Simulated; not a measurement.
# Eu4Pd2Si6, r2SCAN: a self-consistent calculation at fixed positions

Program: an electronic-structure code (development build), plane waves with its own PAW datasets. The cell is strained, with displaced atoms. It was generated, and needn't be a real material.

## Input

Lengths are in Å, energies in eV and positions fractional. Keys for the starting density, mixing and convergence are left out.

```yaml
crystal:
  lattice:
    - [4.349444, 7.277511, 0.110189]
    - [-4.07734, 7.120411, -0.091737]
    - [0.105803, 0.005582, 4.545309]
  atoms:
    - { symbol: Eu, position: [0.464789, 0.492589, 0.014805] }
    - { symbol: Eu, position: [0.486947, 0.02729, 0.028473] }
    - { symbol: Eu, position: [0.992485, 0.498349, 0.039901] }
    - { symbol: Pd, position: [0.315961, 0.317548, 0.442901] }
    - { symbol: Pd, position: [0.663957, 0.6953, 0.528002] }
    - { symbol: Si, position: [0.14084, 0.195067, 0.515715] }
    - { symbol: Si, position: [0.824138, 0.322033, 0.456519] }
    - { symbol: Si, position: [0.647864, 0.149486, 0.488073] }
    - { symbol: Si, position: [0.845762, 0.814699, 0.532946] }
    - { symbol: Si, position: [0.153774, 0.68508, 0.481414] }
    - { symbol: Si, position: [0.297179, 0.881062, 0.51524] }
    - { symbol: Eu, position: [0.991797, 0.005565, 0.013059] }
kpoints:
  mp_grid: { grid: [3, 3, 4], shift: [0.0, 0.0, 0.5] }
magnetization:
  spin_polarized: false
scf:
  occupations: { method: gaussian, width: 0.0538 }
  lower_state_search: standard
hamiltonian:
  pseudopotentials: { kind: paw }
  xc: r2scan
basis:
  ecutwfc: 500
```

## Result

- Free energy: -52904.7756 eV per cell, -4408.7313 eV per atom (its zero depends on the PAW datasets)
- Energy extrapolated to zero smearing: -52904.7571 eV per cell
- Valence electrons: 128
- k-points at the start of the run: 18
- Spin: not polarised

Electrons near each atom are the smooth valence density's integral over a sphere (radii in Å: Eu 1.40, Pd 1.40, Si 1.40). The spheres may overlap, only waves up to 11 Å⁻¹ are summed, and the values aren't ionic charges.

| Atom | Electrons |
|---|---|
| Eu 1 | 14.61 |
| Eu 2 | 14.68 |
| Eu 3 | 14.65 |
| Pd 4 | 17.64 |
| Pd 5 | 17.42 |
| Si 6 | 3.81 |
| Si 7 | 3.32 |
| Si 8 | 3.39 |
| Si 9 | 3.71 |
| Si 10 | 3.44 |
| Si 11 | 3.40 |
| Eu 12 | 14.67 |

Long-wave Fourier components of the smooth valence density, as its integral over the cell times exp(-iG·r), in electrons:

| h k l | d, Å | Re | Im |
|---|---|---|---|
| 1 0 0 | 7.386 | -10.5 | -4.11 |
| 1 1 0 | 7.195 | -19.5 | 4.50 |
| 0 1 0 | 7.149 | -8.64 | -3.86 |
| 0 0 1 | 4.542 | 7.89 | -10.5 |
| 2 1 0 | 4.236 | 25.2 | -4.74 |
| 1 -1 0 | 4.208 | 24.4 | 1.40 |
| 1 2 0 | 4.102 | 23.6 | -0.59 |
| 1 0 1 | 3.943 | 3.51 | -2.09 |
| 0 1 -1 | 3.904 | 15.5 | -6.66 |
| 1 1 1 | 3.842 | 21.5 | 8.32 |
| 1 1 -1 | 3.838 | 10.1 | 0.40 |
| 1 0 -1 | 3.798 | 16.1 | -2.03 |
| 0 1 1 | 3.767 | -0.19 | -1.12 |
| 2 0 0 | 3.693 | 23.6 | 5.93 |

This state isn't known to be the ground state.
